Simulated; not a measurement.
# O6CdMo2, a composed functional: a self-consistent calculation at fixed positions

Program: an electronic-structure code (development build), plane waves with its own PAW datasets. The cell is a known structure type with other elements put in, at an estimated volume. It was generated, and needn't be a real material.

## Input

Lengths are in Å, energies in eV and positions fractional. Keys for the starting density, mixing and convergence are left out.

```yaml
crystal:
  lattice:
    - [0.0, 3.593026, 0.0]
    - [4.712322, -1.796513, 0.0]
    - [2.63309, 0.0, -6.517133]
  atoms:
    - { symbol: O, position: [0.306, 0.612, 0.5623] }
    - { symbol: O, position: [0.694, 0.388, 0.4377] }
    - { symbol: Cd, position: [0.0, 0.0, 0.0] }
    - { symbol: Mo, position: [0.188, 0.376, 0.3603] }
    - { symbol: Mo, position: [0.812, 0.624, 0.6397] }
    - { symbol: O, position: [0.331, 0.662, 0.1265] }
    - { symbol: O, position: [0.669, 0.338, 0.8735] }
    - { symbol: O, position: [0.027, 0.054, 0.3024] }
    - { symbol: O, position: [0.973, 0.946, 0.6976] }
kpoints:
  mp_grid: { grid: [3, 3, 2], shift: [0, 0, 0] }
magnetization:
  spin_polarized: false
scf:
  occupations: { method: fermi_dirac }
hamiltonian:
  pseudopotentials: { kind: paw }
  xc:
    exchange: pbe
    correlation: pbe
    exx: { coeff: 0.421, omega: 0.252 }
basis:
  ecutwfc: 420
```

## Result

The hybrid ran on the mesh above. Its free energy and density were then corrected to a 5×4×3 mesh, by adding the change that a PBE run showed between the two meshes.

- Free energy: -21579.5887 eV per cell, -2397.7321 eV per atom (its zero depends on the PAW datasets)
- Valence electrons: 84
- k-points at the start of the run: 8
- Spin: not polarised

Electrons near each atom are the smooth valence density's integral over a sphere (radii in Å: O 0.95, Cd 1.40, Mo 1.40). The spheres may overlap, only waves up to 11 Å⁻¹ are summed, and the values aren't ionic charges.

| Atom | Electrons |
|---|---|
| O 1 | 5.98 |
| O 2 | 5.98 |
| Cd 3 | 18.62 |
| Mo 4 | 14.50 |
| Mo 5 | 14.50 |
| O 6 | 5.89 |
| O 7 | 5.89 |
| O 8 | 5.89 |
| O 9 | 5.89 |

Long-wave Fourier components of the smooth valence density, as its integral over the cell times exp(-iG·r), in electrons:

| h k l | d, Å | Re | Im |
|---|---|---|---|
| 0 0 1 | 6.517 | -3.37 | 0.00 |
| 0 1 1 | 4.489 | 15.3 | 0.00 |
| 0 1 0 | 4.369 | -1.70 | 0.00 |
| 1 0 0 | 3.323 | 22.0 | 0.00 |
| 1 -1 0 | 3.323 | 22.0 | 0.00 |
| 0 1 2 | 3.263 | 29.7 | 0.00 |
| 0 0 2 | 3.259 | 10.1 | 0.00 |
| 1 0 1 | 3.147 | -8.19 | 0.00 |
| 1 -1 -1 | 3.147 | -8.19 | 0.00 |
| 0 1 -1 | 3.127 | 29.3 | 0.00 |
| 1 0 -1 | 2.803 | 20.3 | 0.00 |
| 1 -1 1 | 2.803 | 20.3 | 0.00 |
| 1 0 2 | 2.512 | 2.76 | 0.00 |
| 1 -1 -2 | 2.512 | 2.76 | 0.00 |

This state isn't known to be the ground state.
